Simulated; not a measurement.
# PdMn3N, LDA: a self-consistent calculation at fixed positions

Program: an electronic-structure code (development build), plane waves with its own PAW datasets. The cell is strained, with displaced atoms. It was generated, and needn't be a real material.

## Input

Lengths are in Å, energies in eV and positions fractional. Keys for the starting density, mixing and convergence are left out.

```yaml
crystal:
  lattice:
    - [3.921904, 0.054914, 0.057495]
    - [0.054914, 3.993396, -0.007969]
    - [0.057495, -0.007969, 4.000804]
  atoms:
    - { symbol: Pd, position: [0.052874, 0.955223, 0.974455], spin: 1, spin_axis: [-0.48693, 0.87171, -0.05499] }
    - { symbol: Mn, position: [0.0193, 0.560294, 0.412096], spin: 4.5, spin_axis: [0.42584, -0.70693, 0.56473] }
    - { symbol: Mn, position: [0.417236, 0.968052, 0.458068], spin: 4.5, spin_axis: [0.24828, 0.96869, 0.00204] }
    - { symbol: Mn, position: [0.445315, 0.481332, 0.013695], spin: 4.5, spin_axis: [0.60627, 0.63392, 0.48019] }
    - { symbol: "N", position: [0.488679, 0.507375, 0.502636] }
kpoints:
  mp_grid: { grid: [5, 5, 5], shift: [0.5, 0.5, 0.0] }
magnetization:
  noncollinear: true
  spin_orbit: false
scf:
  occupations: { method: fermi_dirac }
hamiltonian:
  pseudopotentials: { kind: paw }
  xc: lda
basis:
  ecutwfc: 420
```

## Result

- Free energy: -18741.5553 eV per cell, -3748.3111 eV per atom (its zero depends on the PAW datasets)
- Energy extrapolated to zero smearing: -18741.4899 eV per cell
- Valence electrons: 68
- k-points at the start of the run: 125
- Spin: spinor wavefunctions
- Total spin moment of the cell: about (0.1, 0.3, 0.0) μB

Electrons near each atom are the smooth valence density's integral over a sphere (radii in Å: Pd 1.40, Mn 1.40, N 1.02). The spheres may overlap, only waves up to 11 Å⁻¹ are summed, and the values aren't ionic charges. The spin moments are the program's own, under a smooth weight round each atom that overlaps its neighbours', so an atom can show some of a neighbour's spin and they needn't add up to the total.

| Atom | Electrons | Spin moment (x, y, z), μB |
|---|---|---|
| Pd 1 | 17.56 | -0.01, 0.02, -0.01 |
| Mn 2 | 15.15 | -0.36, -2.11, 0.09 |
| Mn 3 | 15.07 | -1.13, 1.35, -1.58 |
| Mn 4 | 14.94 | 1.55, 1.05, 1.49 |
| N 5 | 5.06 | -0.01, 0.01, -0.02 |

Long-wave Fourier components of the smooth valence density, as its integral over the cell times exp(-iG·r), in electrons:

| h k l | d, Å | Re | Im |
|---|---|---|---|
| 0 0 1 | 3.999 | -0.02 | -8.21 |
| 0 1 0 | 3.992 | -1.84 | 9.53 |
| 1 0 0 | 3.920 | -0.54 | -16.2 |
| 1 0 1 | 2.841 | 2.34 | -1.42 |
| 1 1 0 | 2.837 | 6.96 | 2.17 |
| 0 1 -1 | 2.832 | 0.32 | -8.21 |
| 0 1 1 | 2.819 | 4.05 | 1.45 |
| 1 0 -1 | 2.760 | 5.56 | -0.30 |
| 1 -1 0 | 2.759 | 2.59 | -9.23 |
| 1 1 1 | 2.333 | 27.8 | 11.8 |
| 1 -1 1 | 2.296 | 26.9 | 7.90 |
| 1 1 -1 | 2.295 | 25.1 | -1.15 |
| 1 -1 -1 | 2.246 | 28.0 | -5.76 |
| 0 0 2 | 2.000 | 26.2 | 11.3 |

This state isn't known to be the ground state.
